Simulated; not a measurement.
# Tl2F6NaW, r2SCAN: a self-consistent calculation at fixed positions

Program: an electronic-structure code (development build), plane waves with its own PAW datasets. The cell is a known structure type with other elements put in, at an estimated volume. It was generated, and needn't be a real material.

## Input

Lengths are in Å, energies in eV and positions fractional. Keys for the starting density, mixing and convergence are left out.

```yaml
crystal:
  lattice:
    - [0.0, 4.344869, 4.344869]
    - [4.344869, 0.0, 4.344869]
    - [4.344869, 4.344869, 0.0]
  atoms:
    - { symbol: Tl, position: [0.25, 0.25, 0.25] }
    - { symbol: Tl, position: [0.75, 0.75, 0.75] }
    - { symbol: F, position: [0.765, 0.235, 0.235] }
    - { symbol: F, position: [0.235, 0.765, 0.235] }
    - { symbol: F, position: [0.235, 0.765, 0.765] }
    - { symbol: F, position: [0.765, 0.235, 0.765] }
    - { symbol: F, position: [0.235, 0.235, 0.765] }
    - { symbol: F, position: [0.765, 0.765, 0.235] }
    - { symbol: Na, position: [0.5, 0.5, 0.5] }
    - { symbol: W, position: [0.0, 0.0, 0.0] }
kpoints:
  mp_grid: { grid: [4, 4, 4], shift: [0.0, 0.0, 0.0] }
magnetization:
  spin_polarized: false
scf:
  occupations: { method: fermi_dirac, width: 0.035 }
  lower_state_search: "off"
hamiltonian:
  pseudopotentials: { kind: paw }
  xc: r2scan
basis:
  ecutwfc: 500
```

## Result

- Free energy: -39665.4769 eV per cell, -3966.5477 eV per atom (its zero depends on the PAW datasets)
- Energy extrapolated to zero smearing: -39665.4200 eV per cell
- Valence electrons: 91
- k-points at the start of the run: 8
- Spin: not polarised

Electrons near each atom are the smooth valence density's integral over a sphere (radii in Å: Tl 1.40, F 0.96, Na 1.40, W 1.40). The spheres may overlap, only waves up to 11 Å⁻¹ are summed, and the values aren't ionic charges.

| Atom | Electrons |
|---|---|
| Tl 1 | 11.10 |
| Tl 2 | 11.10 |
| F 3 | 6.74 |
| F 4 | 6.74 |
| F 5 | 6.74 |
| F 6 | 6.74 |
| F 7 | 6.74 |
| F 8 | 6.74 |
| Na 9 | 8.38 |
| W 10 | 12.63 |

Long-wave Fourier components of the smooth valence density, as its integral over the cell times exp(-iG·r), in electrons:

| h k l | d, Å | Re | Im |
|---|---|---|---|
| 0 1 0 | 5.017 | 6.50 | 0.00 |
| 1 0 0 | 5.017 | 6.50 | 0.00 |
| 1 1 1 | 5.017 | 6.50 | 0.00 |
| 0 0 1 | 5.017 | 6.50 | 0.00 |
| 0 1 1 | 4.345 | 11.7 | 0.00 |
| 1 0 1 | 4.345 | 11.7 | 0.00 |
| 1 1 0 | 4.345 | 11.7 | 0.00 |
| 0 1 -1 | 3.072 | 17.6 | 0.00 |
| 1 0 -1 | 3.072 | 17.6 | 0.00 |
| 1 1 2 | 3.072 | 17.6 | 0.00 |
| 1 2 1 | 3.072 | 17.6 | 0.00 |
| 1 -1 0 | 3.072 | 17.6 | 0.00 |
| 2 1 1 | 3.072 | 17.6 | 0.00 |
| 0 2 1 | 2.620 | -0.98 | 0.00 |

This state isn't known to be the ground state.
